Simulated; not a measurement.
# Er2Cl2O3H4Se, a composed functional: a self-consistent calculation at fixed positions

Program: an electronic-structure code (development build), plane waves with its own PAW datasets. The cell is a crystal's, with a point defect. It was generated, and needn't be a real material.

## Input

Lengths are in Å, energies in eV and positions fractional. Keys for the starting density, mixing and convergence are left out.

```yaml
crystal:
  lattice:
    - [6.392186, -0.078208, 0.016338]
    - [-0.045234, 3.666032, 0.0172]
    - [-1.884376, 0.053549, 6.461227]
  atoms:
    - { symbol: Er, position: [0.281748, 0.239061, 0.11029] }
    - { symbol: Er, position: [0.715137, 0.744558, 0.89597] }
    - { symbol: Cl, position: [0.230286, 0.743663, 0.433389] }
    - { symbol: Cl, position: [0.769508, 0.257364, 0.568988] }
    - { symbol: O, position: [0.11003, 0.746574, 0.908002] }
    - { symbol: O, position: [0.89316, 0.253945, 0.088755] }
    - { symbol: H, position: [0.127327, 0.754019, 0.763994] }
    - { symbol: H, position: [0.868774, 0.242668, 0.232801] }
    - { symbol: Se, position: [0.550206, 0.742318, 0.165931] }
    - { symbol: O, position: [0.453159, 0.252092, 0.834669] }
    - { symbol: H, position: [0.656075, 0.750227, 0.302704] }
    - { symbol: H, position: [0.347882, 0.250461, 0.703146] }
kpoints:
  mp_grid: { grid: [3, 5, 3], shift: [0.0, 0.0, 0.0] }
magnetization:
  spin_polarized: false
scf:
  occupations: { method: fermi_dirac }
  lower_state_search: "off"
hamiltonian:
  pseudopotentials: { kind: paw }
  xc: { exchange: { rpw86: 0.59, rpbe: 0.41 }, correlation: vwn5 }
basis:
  ecutwfc: 420
```

## Result

- Free energy: -33974.3056 eV per cell, -2831.1921 eV per atom (its zero depends on the PAW datasets)
- Energy extrapolated to zero smearing: -33973.8030 eV per cell
- Valence electrons: 96
- k-points at the start of the run: 23
- Spin: not polarised

Electrons near each atom are the smooth valence density's integral over a sphere (radii in Å: Er 1.40, Cl 1.28, O 0.95, H 0.66, Se 1.40). The spheres may overlap, only waves up to 11 Å⁻¹ are summed, and the values aren't ionic charges.

| Atom | Electrons |
|---|---|
| Er 1 | 20.17 |
| Er 2 | 20.09 |
| Cl 3 | 6.27 |
| Cl 4 | 6.28 |
| O 5 | 5.86 |
| O 6 | 5.85 |
| H 7 | 0.97 |
| H 8 | 0.93 |
| Se 9 | 16.24 |
| O 10 | 5.91 |
| H 11 | 1.78 |
| H 12 | 1.10 |

Long-wave Fourier components of the smooth valence density, as its integral over the cell times exp(-iG·r), in electrons:

| h k l | d, Å | Re | Im |
|---|---|---|---|
| 0 0 1 | 6.466 | 38.9 | -8.10 |
| 1 0 0 | 6.140 | -16.7 | 2.73 |
| 1 0 -1 | 5.236 | 7.04 | -5.14 |
| 1 0 1 | 3.940 | -22.3 | 7.66 |
| 0 1 0 | 3.665 | -0.68 | 7.32 |
| 1 0 -2 | 3.257 | 23.4 | -5.33 |
| 0 0 2 | 3.233 | 6.05 | -6.13 |
| 0 1 1 | 3.201 | -6.36 | 3.07 |
| 1 -1 0 | 3.176 | 21.2 | 4.98 |
| 0 1 -1 | 3.176 | 6.75 | 4.18 |
| 2 0 -1 | 3.130 | -9.95 | 1.47 |
| 1 1 0 | 3.118 | -20.4 | -8.27 |
| 2 0 0 | 3.070 | -19.7 | -4.68 |
| 1 -1 -1 | 3.039 | 12.7 | 4.97 |

This state isn't known to be the ground state.
